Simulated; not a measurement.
# Ru2Pb4KAuF6, a composed functional: a self-consistent calculation at fixed positions

Program: an electronic-structure code (development build), plane waves with its own PAW datasets. The cell is a stack of two films. It was generated, and needn't be a real material.

## Input

Lengths are in Å, energies in eV and positions fractional. Keys for the starting density, mixing and convergence are left out.

```yaml
crystal:
  lattice:
    - [5.358252, 0.021812, 0.013256]
    - [-1.118598, 5.238302, -0.009326]
    - [0.024408, -0.012294, 9.867455]
  atoms:
    - { symbol: Ru, position: [0.690838, 0.450918, 0.378818] }
    - { symbol: Ru, position: [0.476938, 0.683966, 0.122688] }
    - { symbol: Pb, position: [0.231251, 0.612889, 0.422126] }
    - { symbol: Pb, position: [0.334008, 0.141106, 0.171407] }
    - { symbol: Pb, position: [0.92948, 0.525079, 0.076664] }
    - { symbol: Pb, position: [0.814509, 0.990878, 0.328893] }
    - { symbol: K, position: [0.818316, 0.918795, 0.660944] }
    - { symbol: Au, position: [0.23128, 0.345587, 0.885407] }
    - { symbol: F, position: [0.628052, 0.402669, 0.55575] }
    - { symbol: F, position: [0.527434, 0.622692, 0.865383] }
    - { symbol: F, position: [0.311147, 0.739861, 0.562986] }
    - { symbol: F, position: [0.936006, 0.047631, 0.910034] }
    - { symbol: F, position: [0.99373, 0.434898, 0.765264] }
    - { symbol: F, position: [0.346686, 0.102822, 0.763969] }
kpoints:
  mp_grid: { grid: [4, 4, 2], shift: [0.5, 0.5, 0.0] }
magnetization:
  spin_polarized: false
scf:
  occupations: { method: fermi_dirac }
  lower_state_search: "off"
hamiltonian:
  pseudopotentials: { kind: paw }
  xc:
    exchange: { pbe: { weight: 1.0, kappa: 0.928, mu: 0.2459 } }
    correlation: pbe
basis:
  ecutwfc: 420
```

## Result

- Free energy: -79217.9004 eV per cell, -5658.4215 eV per atom (its zero depends on the PAW datasets)
- Energy extrapolated to zero smearing: -79217.7598 eV per cell
- Valence electrons: 158
- k-points at the start of the run: 16
- Spin: not polarised

Electrons near each atom are the smooth valence density's integral over a sphere (radii in Å: Ru 1.40, Pb 1.40, K 1.40, Au 1.40, F 0.96). The spheres may overlap, only waves up to 11 Å⁻¹ are summed, and the values aren't ionic charges.

| Atom | Electrons |
|---|---|
| Ru 1 | 15.45 |
| Ru 2 | 14.91 |
| Pb 3 | 13.49 |
| Pb 4 | 12.06 |
| Pb 5 | 11.97 |
| Pb 6 | 12.11 |
| K 7 | 7.82 |
| Au 8 | 18.38 |
| F 9 | 6.77 |
| F 10 | 6.67 |
| F 11 | 7.14 |
| F 12 | 6.66 |
| F 13 | 6.76 |
| F 14 | 6.71 |

Long-wave Fourier components of the smooth valence density, as its integral over the cell times exp(-iG·r), in electrons:

| h k l | d, Å | Re | Im |
|---|---|---|---|
| 0 0 1 | 9.867 | 7.96 | -9.59 |
| 1 0 0 | 5.245 | -7.87 | -7.05 |
| 0 1 0 | 5.243 | -27.0 | -1.66 |
| 0 0 2 | 4.934 | -1.61 | 15.1 |
| 1 0 1 | 4.639 | 17.1 | -6.51 |
| 0 1 -1 | 4.635 | -12.3 | -12.3 |
| 0 1 1 | 4.625 | 10.0 | -7.96 |
| 1 0 -1 | 4.623 | -8.52 | -27.2 |
| 1 -1 0 | 4.158 | 12.2 | 13.5 |
| 1 -1 1 | 3.839 | 7.97 | 19.0 |
| 1 -1 -1 | 3.824 | 25.0 | 4.18 |
| 1 0 2 | 3.601 | -0.24 | 9.65 |
| 0 1 -2 | 3.598 | -38.4 | 20.6 |
| 0 1 2 | 3.588 | -2.87 | 1.16 |

This state isn't known to be the ground state.
